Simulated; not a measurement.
# Co2Fe4O8, PBE +U: a self-consistent calculation at fixed positions

Program: an electronic-structure code (development build), plane waves with its own PAW datasets. The cell is a known structure type with other elements put in, at an estimated volume. It was generated, and needn't be a real material.

## Input

Lengths are in Å, energies in eV and positions fractional. Keys for the starting density, mixing and convergence are left out.

```yaml
crystal:
  lattice:
    - [0.0, 4.03687517, 4.03687517]
    - [4.03687517, 0.0, 4.03687517]
    - [4.03687517, 4.03687517, 0.0]
  atoms:
    - { symbol: Co, position: [0.125, 0.125, 0.125], spin: 3.0 }
    - { symbol: Co, position: [0.875, 0.875, 0.875], spin: -0.57 }
    - { symbol: Fe, position: [0.5, 0.5, 0.5], spin: 0.0 }
    - { symbol: Fe, position: [0.0, 0.5, 0.5], spin: 0.0 }
    - { symbol: Fe, position: [0.5, 0.5, 0.0], spin: 0.0 }
    - { symbol: Fe, position: [0.5, 0.0, 0.5], spin: 0.0 }
    - { symbol: O, position: [0.2648, 0.2648, 0.2648], spin: 0.6 }
    - { symbol: O, position: [0.2944, 0.7352, 0.7352], spin: 0.6 }
    - { symbol: O, position: [0.2648, 0.2648, 0.7056], spin: 0.6 }
    - { symbol: O, position: [0.7352, 0.2944, 0.7352], spin: 0.6 }
    - { symbol: O, position: [0.7056, 0.2648, 0.2648], spin: 0.6 }
    - { symbol: O, position: [0.7352, 0.7352, 0.7352], spin: 0.6 }
    - { symbol: O, position: [0.2648, 0.7056, 0.2648], spin: 0.6 }
    - { symbol: O, position: [0.7352, 0.7352, 0.2944], spin: 0.6 }
kpoints:
  mp_grid: { grid: [4, 4, 4], shift: [0.0, 0.0, 0.0] }
magnetization:
  spin_polarized: true
scf:
  occupations: { method: fermi_dirac, width: 0.0218 }
  lower_state_search: "off"
hamiltonian:
  pseudopotentials: { kind: paw }
  xc: pbe
  hubbard:
    projectors: all-electron-ortho-atomic
    sites: [{ species: Co, l: d, u_eff: 3.97 }]
basis:
  ecutwfc: 420
```

## Result

- Free energy: -32706.7305 eV per cell, -2336.1950 eV per atom (its zero depends on the PAW datasets)
- Valence electrons: 146
- Spin: collinear
- Total spin moment of the cell: about 4.0 μB

Electrons near each atom are the smooth valence density's integral over a sphere (radii in Å: Co 1.39, Fe 1.40, O 0.95). The spheres may overlap, only waves up to 11 Å⁻¹ are summed, and the values aren't ionic charges. The spin moments are the program's own, from other spheres that don't overlap.

| Atom | Electrons | Spin moment, μB |
|---|---|---|
| Co 1 | 16.72 | 2.37 |
| Co 2 | 16.71 | -2.38 |
| Fe 3 | 17.08 | 0.89 |
| Fe 4 | 17.08 | 0.89 |
| Fe 5 | 17.08 | 0.89 |
| Fe 6 | 17.08 | 0.89 |
| O 7 | 5.78 | 0.04 |
| O 8 | 5.79 | -0.02 |
| O 9 | 5.78 | 0.04 |
| O 10 | 5.79 | -0.02 |
| O 11 | 5.78 | 0.04 |
| O 12 | 5.79 | -0.02 |
| O 13 | 5.78 | 0.04 |
| O 14 | 5.79 | -0.02 |

Long-wave Fourier components of the smooth valence density, as its integral over the cell times exp(-iG·r), in electrons:

| h k l | d, Å | Re | Im |
|---|---|---|---|
| 0 0 1 | 4.661 | -12.4 | 0.00 |
| 0 1 0 | 4.661 | -12.4 | 0.00 |
| 1 0 0 | 4.661 | -12.4 | 0.00 |
| 1 1 1 | 4.661 | 12.4 | 0.00 |
| 0 1 -1 | 2.854 | 25.4 | 0.00 |
| 1 0 -1 | 2.854 | 25.4 | 0.00 |
| 1 1 2 | 2.854 | -25.4 | 0.00 |
| 1 2 1 | 2.854 | -25.4 | 0.00 |
| 1 -1 0 | 2.854 | 25.4 | 0.00 |
| 2 1 1 | 2.854 | -25.4 | 0.00 |
| 0 1 2 | 2.434 | -34.1 | 0.00 |
| 0 2 1 | 2.434 | -34.1 | 0.00 |
| 1 0 2 | 2.434 | -34.1 | 0.00 |
| 1 1 -1 | 2.434 | 34.1 | 0.00 |

This state isn't known to be the ground state.
